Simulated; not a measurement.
# Ag2Tb2, PBE: a self-consistent calculation at fixed positions

Program: an electronic-structure code (development build), plane waves with its own PAW datasets. The cell is strained, with displaced atoms. It was generated, and needn't be a real material.

## Input

Lengths are in Å, energies in eV and positions fractional. Keys for the starting density, mixing and convergence are left out.

```yaml
crystal:
  lattice:
    - [7.3745, -0.156976, -0.093136]
    - [-0.078488, 3.642999, 0.124671]
    - [-0.046568, 0.124671, 3.652897]
  atoms:
    - { symbol: Ag, position: [0.015347, 0.98979, 0.950466] }
    - { symbol: Ag, position: [0.502454, 0.971007, 0.96566] }
    - { symbol: Tb, position: [0.272499, 0.554354, 0.472623] }
    - { symbol: Tb, position: [0.75302, 0.478658, 0.483018] }
kpoints:
  mp_grid: { grid: [3, 5, 5], shift: [0.5, 0.5, 0.0] }
magnetization:
  spin_polarized: true
scf:
  occupations: { method: fermi_dirac }
hamiltonian:
  pseudopotentials: { kind: paw }
  xc: pbe
basis:
  ecutwfc: 420
```

## Result

- Free energy: -35069.7125 eV per cell, -8767.4281 eV per atom (its zero depends on the PAW datasets)
- Energy extrapolated to zero smearing: -35069.4905 eV per cell
- Valence electrons: 76
- k-points at the start of the run: 38
- Spin: collinear
- Total spin moment of the cell: about 11.8 μB

Electrons near each atom are the smooth valence density's integral over a sphere (radii in Å: Ag 1.40, Tb 1.40). The spheres may overlap, only waves up to 11 Å⁻¹ are summed, and the values aren't ionic charges. The spin moments are the program's own, from other spheres that don't overlap.

| Atom | Electrons | Spin moment, μB |
|---|---|---|
| Ag 1 | 18.09 | 0.01 |
| Ag 2 | 18.17 | 0.01 |
| Tb 3 | 16.76 | 5.76 |
| Tb 4 | 16.71 | 5.77 |

Long-wave Fourier components of the smooth valence density, as the integral over the cell of the density times exp(-iG·r), in electrons:

| h k l | d, Å | Re | Im |
|---|---|---|---|
| 1 0 0 | 7.368 | -2.17 | -1.27 |
| 2 0 0 | 3.684 | 2.56 | 1.00 |
| 0 0 1 | 3.646 | 1.54 | 3.80 |
| 0 1 0 | 3.634 | 2.92 | 6.17 |
| 1 -1 0 | 3.314 | -4.23 | 0.40 |
| 1 0 -1 | 3.298 | 1.52 | -2.76 |
| 1 0 1 | 3.238 | 0.67 | 0.24 |
| 1 1 0 | 3.207 | 7.19 | -3.93 |
| 0 1 1 | 2.665 | 41.6 | 9.37 |
| 2 -1 0 | 2.643 | 42.7 | -6.45 |
| 2 0 -1 | 2.622 | 40.3 | -14.2 |
| 2 0 1 | 2.562 | 41.9 | 2.91 |
| 1 -1 -1 | 2.545 | 2.62 | -0.91 |
| 2 1 0 | 2.535 | 39.7 | -4.62 |

This state isn't known to be the ground state. An open f shell has many self-consistent states, and a run often ends in a higher one.
